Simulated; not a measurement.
# Cs2Co2Cl6, r2SCAN: a self-consistent calculation at fixed positions

Program: an electronic-structure code (development build), plane waves with its own PAW datasets. The cell is a slab in vacuum. It was generated, and needn't be a real material.

## Input

Lengths are in Å, energies in eV and positions fractional. Keys for the starting density, mixing and convergence are left out.

```yaml
crystal:
  lattice:
    - [7.233406, 0.0, 0.0]
    - [0.04195, 5.987546, 0.0]
    - [0.0, 0.0, 20.96704226]
  atoms:
    - { symbol: Cs, position: [0.227312, 0.766203, 0.59460186] }
    - { symbol: Cs, position: [0.247207, 0.242656, 0.40539814] }
    - { symbol: Co, position: [0.741761, 0.981943, 0.48809568] }
    - { symbol: Co, position: [0.75274, 0.496226, 0.50505522] }
    - { symbol: Cl, position: [0.505438, 0.275434, 0.53274895] }
    - { symbol: Cl, position: [0.696316, 0.739361, 0.58560729] }
    - { symbol: Cl, position: [0.983658, 0.239824, 0.53301297] }
    - { symbol: Cl, position: [0.975674, 0.810045, 0.44441048] }
    - { symbol: Cl, position: [0.743134, 0.206384, 0.41468663] }
    - { symbol: Cl, position: [0.511602, 0.786088, 0.44534779] }
kpoints:
  mp_grid: { grid: [3, 3, 1], shift: [0.0, 0.5, 0.0] }
magnetization:
  spin_polarized: false
scf:
  occupations: { method: cold, width: 0.0138 }
  lower_state_search: "off"
hamiltonian:
  pseudopotentials: { kind: paw }
  xc: r2scan
efield:
  axis: 3
  dipole_correction: true
  amplitude: 0.046
basis:
  ecutwfc: 500
```

## Result

- Free energy: -28146.9061 eV per cell, -2814.6906 eV per atom (its zero depends on the PAW datasets)
- Energy extrapolated to zero smearing: -28146.9051 eV per cell
- Valence electrons: 94
- k-points at the start of the run: 5
- Spin: not polarised

Electrons near each atom are the smooth valence density's integral over a sphere (radii in Å: Cs 1.40, Co 1.39, Cl 1.28). The spheres may overlap, only waves up to 11 Å⁻¹ are summed, and the values aren't ionic charges.

| Atom | Electrons |
|---|---|
| Cs 1 | 6.67 |
| Cs 2 | 6.70 |
| Co 3 | 16.92 |
| Co 4 | 16.36 |
| Cl 5 | 6.26 |
| Cl 6 | 6.26 |
| Cl 7 | 6.27 |
| Cl 8 | 6.28 |
| Cl 9 | 6.38 |
| Cl 10 | 6.26 |

Long-wave Fourier components of the smooth valence density, as its integral over the cell times exp(-iG·r), in electrons:

| h k l | d, Å | Re | Im |
|---|---|---|---|
| 0 0 1 | 20.967 | -86.7 | -2.61 |
| 0 0 2 | 10.483 | 67.7 | 4.58 |
| 1 0 0 | 7.233 | -1.89 | 32.3 |
| 0 0 3 | 6.989 | -44.3 | -5.51 |
| 1 0 1 | 6.838 | 2.80 | -33.0 |
| 1 0 -1 | 6.838 | 0.68 | -32.2 |
| 0 1 0 | 5.987 | 5.03 | 1.07 |
| 1 0 2 | 5.954 | -3.32 | 33.6 |
| 1 0 -2 | 5.954 | 0.68 | 32.3 |
| 0 1 1 | 5.757 | -10.9 | -4.39 |
| 0 1 -1 | 5.757 | 2.16 | 3.17 |
| 0 0 4 | 5.242 | 24.1 | 5.32 |
| 0 1 2 | 5.199 | 11.7 | 6.33 |
| 0 1 -2 | 5.199 | -6.27 | -7.56 |

This state isn't known to be the ground state.
